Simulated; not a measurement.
# Rb2Cu2Au8Br4, r2SCAN: a self-consistent calculation at fixed positions

Program: an electronic-structure code (development build), plane waves with its own PAW datasets. The cell is a known structure type with other elements put in, at an estimated volume. It was generated, and needn't be a real material.

## Input

Lengths are in Å, energies in eV and positions fractional. Keys for the starting density, mixing and convergence are left out.

```yaml
crystal:
  lattice:
    - [4.064526, 0.0, 0.0]
    - [2.032263, -6.950714, 0.0]
    - [0.0, 0.0, -14.028706]
  atoms:
    - { symbol: Rb, position: [0.10941, 0.78118, 0.75] }
    - { symbol: Rb, position: [0.89059, 0.21882, 0.25] }
    - { symbol: Cu, position: [0.83772, 0.32456, 0.75] }
    - { symbol: Cu, position: [0.16228, 0.67544, 0.25] }
    - { symbol: Au, position: [0.43016, 0.13968, 0.75] }
    - { symbol: Au, position: [0.56984, 0.86032, 0.25] }
    - { symbol: Au, position: [0.0, 0.0, 0.0] }
    - { symbol: Au, position: [0.0, 0.0, 0.5] }
    - { symbol: Br, position: [0.36564, 0.26872, 0.93742] }
    - { symbol: Br, position: [0.63436, 0.73128, 0.43742] }
    - { symbol: Br, position: [0.63436, 0.73128, 0.06258] }
    - { symbol: Br, position: [0.36564, 0.26872, 0.56258] }
    - { symbol: Au, position: [0.26338, 0.47324, 0.38842] }
    - { symbol: Au, position: [0.73662, 0.52676, 0.88842] }
    - { symbol: Au, position: [0.73662, 0.52676, 0.61158] }
    - { symbol: Au, position: [0.26338, 0.47324, 0.11158] }
kpoints:
  mp_grid: { grid: [5, 3, 2], shift: [0.0, 0.5, 0.0] }
magnetization:
  spin_polarized: false
scf:
  occupations: { method: fermi_dirac, width: 0.0973 }
  lower_state_search: "off"
hamiltonian:
  pseudopotentials: { kind: paw }
  xc: r2scan
basis:
  ecutwfc: 500
```

## Result

- Free energy: -136291.8364 eV per cell, -8518.2398 eV per atom (its zero depends on the PAW datasets)
- Energy extrapolated to zero smearing: -136291.7672 eV per cell
- Valence electrons: 236
- k-points at the start of the run: 16
- Spin: not polarised

Electrons near each atom are the smooth valence density's integral over a sphere (radii in Å: Rb 1.40, Cu 1.40, Au 1.40, Br 1.40). The spheres may overlap, only waves up to 11 Å⁻¹ are summed, and the values aren't ionic charges.

| Atom | Electrons |
|---|---|
| Rb 1 | 7.51 |
| Rb 2 | 7.51 |
| Cu 3 | 18.82 |
| Cu 4 | 18.82 |
| Au 5 | 17.93 |
| Au 6 | 17.93 |
| Au 7 | 17.63 |
| Au 8 | 17.63 |
| Br 9 | 6.05 |
| Br 10 | 6.05 |
| Br 11 | 6.05 |
| Br 12 | 6.05 |
| Au 13 | 17.83 |
| Au 14 | 17.83 |
| Au 15 | 17.83 |
| Au 16 | 17.83 |

Long-wave Fourier components of the smooth valence density, as its integral over the cell times exp(-iG·r), in electrons:

| h k l | d, Å | Re | Im |
|---|---|---|---|
| 0 0 2 | 7.014 | -22.8 | 0.00 |
| 0 1 0 | 6.951 | -27.6 | 0.00 |
| 0 1 1 | 6.228 | 44.6 | 0.00 |
| 0 1 -1 | 6.228 | -44.6 | 0.00 |
| 0 1 2 | 4.937 | 12.3 | 0.00 |
| 0 1 -2 | 4.937 | 12.3 | 0.00 |
| 1 0 0 | 3.901 | 12.2 | 0.00 |
| 1 1 0 | 3.901 | 12.2 | 0.00 |
| 0 1 3 | 3.880 | -32.9 | 0.00 |
| 0 1 -3 | 3.880 | 32.9 | 0.00 |
| 1 0 1 | 3.759 | -39.8 | 0.00 |
| 1 0 -1 | 3.759 | 39.8 | 0.00 |
| 1 1 1 | 3.759 | 39.8 | 0.00 |
| 1 1 -1 | 3.759 | -39.8 | 0.00 |

This state isn't known to be the ground state.
